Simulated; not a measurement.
# As2SrCo2, PBE: a self-consistent calculation at fixed positions

Program: an electronic-structure code (development build), plane waves with its own PAW datasets. The cell is a known structure type with other elements put in, at an estimated volume. It was generated, and needn't be a real material.

## Input

Lengths are in Å, energies in eV and positions fractional. Keys for the starting density, mixing and convergence are left out.

```yaml
crystal:
  lattice:
    - [0.0, 3.867534, 0.0]
    - [3.867534, 0.0, 0.0]
    - [1.933767, 1.933767, -5.91751]
  atoms:
    - { symbol: As, position: [0.3525, 0.3525, 0.295] }
    - { symbol: As, position: [0.6475, 0.6475, 0.705] }
    - { symbol: Sr, position: [0.0, 0.0, 0.0] }
    - { symbol: Co, position: [0.75, 0.25, 0.5] }
    - { symbol: Co, position: [0.25, 0.75, 0.5] }
kpoints:
  mp_grid: { grid: [5, 5, 3], shift: [0.5, 0.5, 0.0] }
magnetization:
  spin_polarized: false
scf:
  occupations: { method: fermi_dirac, width: 0.0159 }
  lower_state_search: "off"
hamiltonian:
  pseudopotentials: { kind: paw }
  xc: pbe
basis:
  ecutwfc: 420
```

## Result

- Free energy: -23511.7019 eV per cell, -4702.3404 eV per atom (its zero depends on the PAW datasets)
- Energy extrapolated to zero smearing: -23511.6990 eV per cell
- Valence electrons: 74
- k-points at the start of the run: 24
- Spin: not polarised

Electrons near each atom are the smooth valence density's integral over a sphere (radii in Å: As 1.40, Sr 1.40, Co 1.39). The spheres may overlap, only waves up to 11 Å⁻¹ are summed, and the values aren't ionic charges.

| Atom | Electrons |
|---|---|
| As 1 | 14.48 |
| As 2 | 14.48 |
| Sr 3 | 8.05 |
| Co 4 | 17.15 |
| Co 5 | 17.15 |

Long-wave Fourier components of the smooth valence density, as its integral over the cell times exp(-iG·r), in electrons:

| h k l | d, Å | Re | Im |
|---|---|---|---|
| 0 0 1 | 5.918 | -30.9 | 0.00 |
| 0 1 0 | 3.676 | -7.90 | 0.00 |
| 0 1 1 | 3.676 | -7.90 | 0.00 |
| 1 0 0 | 3.676 | -7.90 | 0.00 |
| 1 0 1 | 3.676 | -7.90 | 0.00 |
| 0 0 2 | 2.959 | 12.6 | 0.00 |
| 0 1 2 | 2.762 | 21.9 | 0.00 |
| 0 1 -1 | 2.762 | 21.9 | 0.00 |
| 1 0 2 | 2.762 | 21.9 | 0.00 |
| 1 0 -1 | 2.762 | 21.9 | 0.00 |
| 1 1 1 | 2.735 | -1.03 | 0.00 |
| 1 -1 0 | 2.735 | -1.03 | 0.00 |
| 1 1 0 | 2.482 | 21.3 | 0.00 |
| 1 1 2 | 2.482 | 21.3 | 0.00 |

This state isn't known to be the ground state.
